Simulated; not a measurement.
# Sb2Ag2Mg2, PBE: a self-consistent calculation at fixed positions

Program: an electronic-structure code (development build), plane waves with its own PAW datasets. The cell is strained, with displaced atoms. It was generated, and needn't be a real material.

## Input

Lengths are in Å, energies in eV and positions fractional. Keys for the starting density, mixing and convergence are left out.

```yaml
crystal:
  lattice:
    - [4.463578, -0.055905, -0.051526]
    - [-0.055905, 4.480256, -0.036374]
    - [-0.080317, -0.056698, 6.809934]
  atoms:
    - { symbol: Sb, position: [0.249278, 0.253931, 0.748912] }
    - { symbol: Sb, position: [0.769405, 0.754221, 0.268094] }
    - { symbol: Ag, position: [0.755984, 0.2525, 0.008071] }
    - { symbol: Ag, position: [0.251748, 0.761418, 0.984745] }
    - { symbol: Mg, position: [0.243162, 0.212408, 0.346316] }
    - { symbol: Mg, position: [0.744243, 0.757174, 0.659589] }
kpoints:
  mp_grid: { grid: [4, 4, 3], shift: [0.0, 0.5, 0.5] }
magnetization:
  spin_polarized: false
scf:
  occupations: { method: fermi_dirac }
  lower_state_search: "off"
hamiltonian:
  pseudopotentials: { kind: paw }
  xc: pbe
basis:
  ecutwfc: 420
```

## Result

- Free energy: -31998.6036 eV per cell, -5333.1006 eV per atom (its zero depends on the PAW datasets)
- Energy extrapolated to zero smearing: -31998.5828 eV per cell
- Valence electrons: 88
- k-points at the start of the run: 24
- Spin: not polarised

Electrons near each atom are the smooth valence density's integral over a sphere (radii in Å: Sb 1.40, Ag 1.40, Mg 1.40). The spheres may overlap, only waves up to 11 Å⁻¹ are summed, and the values aren't ionic charges.

| Atom | Electrons |
|---|---|
| Sb 1 | 13.24 |
| Sb 2 | 13.21 |
| Ag 3 | 18.09 |
| Ag 4 | 18.11 |
| Mg 5 | 8.80 |
| Mg 6 | 8.82 |

Long-wave Fourier components of the smooth valence density, as the integral over the cell of the density times exp(-iG·r), in electrons:

| h k l | d, Å | Re | Im |
|---|---|---|---|
| 0 0 1 | 6.808 | 23.0 | 1.05 |
| 0 1 0 | 4.479 | 3.21 | 0.19 |
| 1 0 0 | 4.462 | 1.94 | -0.08 |
| 1 0 -1 | 3.773 | -10.0 | 0.95 |
| 0 1 -1 | 3.771 | -6.62 | 0.55 |
| 0 1 1 | 3.713 | 5.60 | -2.70 |
| 1 0 1 | 3.692 | 10.2 | -2.59 |
| 0 0 2 | 3.404 | 2.05 | 3.53 |
| 1 -1 0 | 3.202 | 6.63 | -1.94 |
| 1 1 0 | 3.122 | -6.35 | -2.16 |
| 1 -1 -1 | 2.903 | -30.7 | 0.30 |
| 1 -1 1 | 2.892 | -35.7 | -0.16 |
| 1 1 -1 | 2.869 | 33.3 | -0.78 |
| 1 1 1 | 2.808 | 31.8 | -0.70 |

This state isn't known to be the ground state.
